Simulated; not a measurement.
# IrNa2Br6, r2SCAN: a self-consistent calculation at fixed positions

Program: an electronic-structure code (development build), plane waves with its own PAW datasets. The cell is a known structure type with other elements put in, at an estimated volume. It was generated, and needn't be a real material.

## Input

Lengths are in Å, energies in eV and positions fractional. Keys for the starting density, mixing and convergence are left out.

```yaml
crystal:
  lattice:
    - [0.0, 4.755507, 4.755507]
    - [4.755507, 0.0, 4.755507]
    - [4.755507, 4.755507, 0.0]
  atoms:
    - { symbol: Ir, position: [0.0, 0.0, 0.0] }
    - { symbol: Na, position: [0.25, 0.25, 0.25] }
    - { symbol: Na, position: [0.75, 0.75, 0.75] }
    - { symbol: Br, position: [0.75, 0.25, 0.25] }
    - { symbol: Br, position: [0.25, 0.75, 0.25] }
    - { symbol: Br, position: [0.25, 0.75, 0.75] }
    - { symbol: Br, position: [0.75, 0.25, 0.75] }
    - { symbol: Br, position: [0.25, 0.25, 0.75] }
    - { symbol: Br, position: [0.75, 0.75, 0.25] }
kpoints:
  mp_grid: { grid: [4, 4, 4], shift: [0.0, 0.0, 0.0] }
magnetization:
  spin_polarized: false
scf:
  occupations: { method: tetrahedron }
  lower_state_search: "off"
hamiltonian:
  pseudopotentials: { kind: paw }
  xc: r2scan
basis:
  ecutwfc: 500
```

## Result

- Free energy: -31690.1586 eV per cell, -3521.1287 eV per atom (its zero depends on the PAW datasets)
- Valence electrons: 77
- k-points at the start of the run: 8
- Spin: not polarised

Electrons near each atom are the smooth valence density's integral over a sphere (radii in Å: Ir 1.40, Na 1.40, Br 1.40). The spheres may overlap, only waves up to 11 Å⁻¹ are summed, and the values aren't ionic charges.

| Atom | Electrons |
|---|---|
| Ir 1 | 16.36 |
| Na 2 | 8.10 |
| Na 3 | 8.10 |
| Br 4 | 6.24 |
| Br 5 | 6.24 |
| Br 6 | 6.24 |
| Br 7 | 6.24 |
| Br 8 | 6.24 |
| Br 9 | 6.24 |

Long-wave Fourier components of the smooth valence density, as its integral over the cell times exp(-iG·r), in electrons:

| h k l | d, Å | Re | Im |
|---|---|---|---|
| 0 0 1 | 5.491 | 14.2 | 0.00 |
| 0 1 0 | 5.491 | 14.2 | 0.00 |
| 1 0 0 | 5.491 | 14.2 | 0.00 |
| 1 1 1 | 5.491 | 14.2 | 0.00 |
| 0 1 1 | 4.755 | 7.98 | 0.00 |
| 1 0 1 | 4.755 | 7.98 | 0.00 |
| 1 1 0 | 4.755 | 7.98 | 0.00 |
| 1 2 1 | 3.363 | 17.6 | 0.00 |
| 2 1 1 | 3.363 | 17.6 | 0.00 |
| 0 1 -1 | 3.363 | 17.6 | 0.00 |
| 1 0 -1 | 3.363 | 17.6 | 0.00 |
| 1 1 2 | 3.363 | 17.6 | 0.00 |
| 1 -1 0 | 3.363 | 17.6 | 0.00 |
| 1 2 2 | 2.868 | 9.54 | 0.00 |

This state isn't known to be the ground state.
